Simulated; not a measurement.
# La2Au2O4, PBE: a self-consistent calculation at fixed positions

Program: an electronic-structure code (development build), plane waves with its own PAW datasets. The cell is a known structure type with other elements put in, then strained and with its atoms displaced. It was generated, and needn't be a real material.

## Input

Lengths are in Å, energies in eV and positions fractional. Keys for the starting density, mixing and convergence are left out.

```yaml
crystal:
  lattice:
    - [4.111511, 0.020714, -0.022663]
    - [2.025519, -6.114874, -0.044321]
    - [0.033073, -0.03298, -6.081002]
  atoms:
    - { symbol: La, position: [0.33925, 0.382663, 0.757818] }
    - { symbol: La, position: [0.694161, 0.618515, 0.211743] }
    - { symbol: Au, position: [0.003613, 0.033635, 0.760565] }
    - { symbol: Au, position: [0.015414, 0.974657, 0.246334] }
    - { symbol: O, position: [0.088472, 0.771955, 0.013654] }
    - { symbol: O, position: [0.887696, 0.241365, 0.456768] }
    - { symbol: O, position: [0.911783, 0.238029, 0.990113] }
    - { symbol: O, position: [0.118097, 0.74239, 0.469437] }
kpoints:
  mp_grid: { grid: [5, 3, 3], shift: [0.5, 0.5, 0.5] }
magnetization:
  spin_polarized: false
scf:
  occupations: { method: fermi_dirac }
  lower_state_search: "off"
hamiltonian:
  pseudopotentials: { kind: paw }
  xc: pbe
basis:
  ecutwfc: 420
```

## Result

- Free energy: -41066.6048 eV per cell, -5133.3256 eV per atom (its zero depends on the PAW datasets)
- Energy extrapolated to zero smearing: -41066.5187 eV per cell
- Valence electrons: 84
- k-points at the start of the run: 23
- Spin: not polarised

Electrons near each atom are the smooth valence density's integral over a sphere (radii in Å: La 1.40, Au 1.40, O 0.95). The spheres may overlap, only waves up to 11 Å⁻¹ are summed, and the values aren't ionic charges.

| Atom | Electrons |
|---|---|
| La 1 | 8.16 |
| La 2 | 8.19 |
| Au 3 | 18.18 |
| Au 4 | 18.40 |
| O 5 | 5.72 |
| O 6 | 5.57 |
| O 7 | 5.70 |
| O 8 | 5.61 |

Long-wave Fourier components of the smooth valence density, as its integral over the cell times exp(-iG·r), in electrons:

| h k l | d, Å | Re | Im |
|---|---|---|---|
| 0 1 0 | 6.125 | 21.9 | -0.85 |
| 0 0 1 | 6.080 | 4.03 | -2.46 |
| 0 1 1 | 4.339 | 15.4 | 0.22 |
| 0 1 -1 | 4.292 | -13.2 | 0.84 |
| 1 0 0 | 3.909 | 39.4 | -1.22 |
| 1 1 0 | 3.886 | 37.4 | -2.07 |
| 1 0 1 | 3.299 | 8.85 | -1.53 |
| 1 1 1 | 3.295 | -4.42 | -2.35 |
| 1 0 -1 | 3.278 | -5.27 | 3.51 |
| 1 1 -1 | 3.254 | 4.90 | -0.53 |
| 0 2 0 | 3.062 | 4.80 | -1.60 |
| 0 0 2 | 3.040 | -14.4 | 3.33 |
| 1 -1 0 | 2.912 | 19.4 | -1.21 |
| 1 2 0 | 2.883 | 14.5 | -3.24 |

This state isn't known to be the ground state.
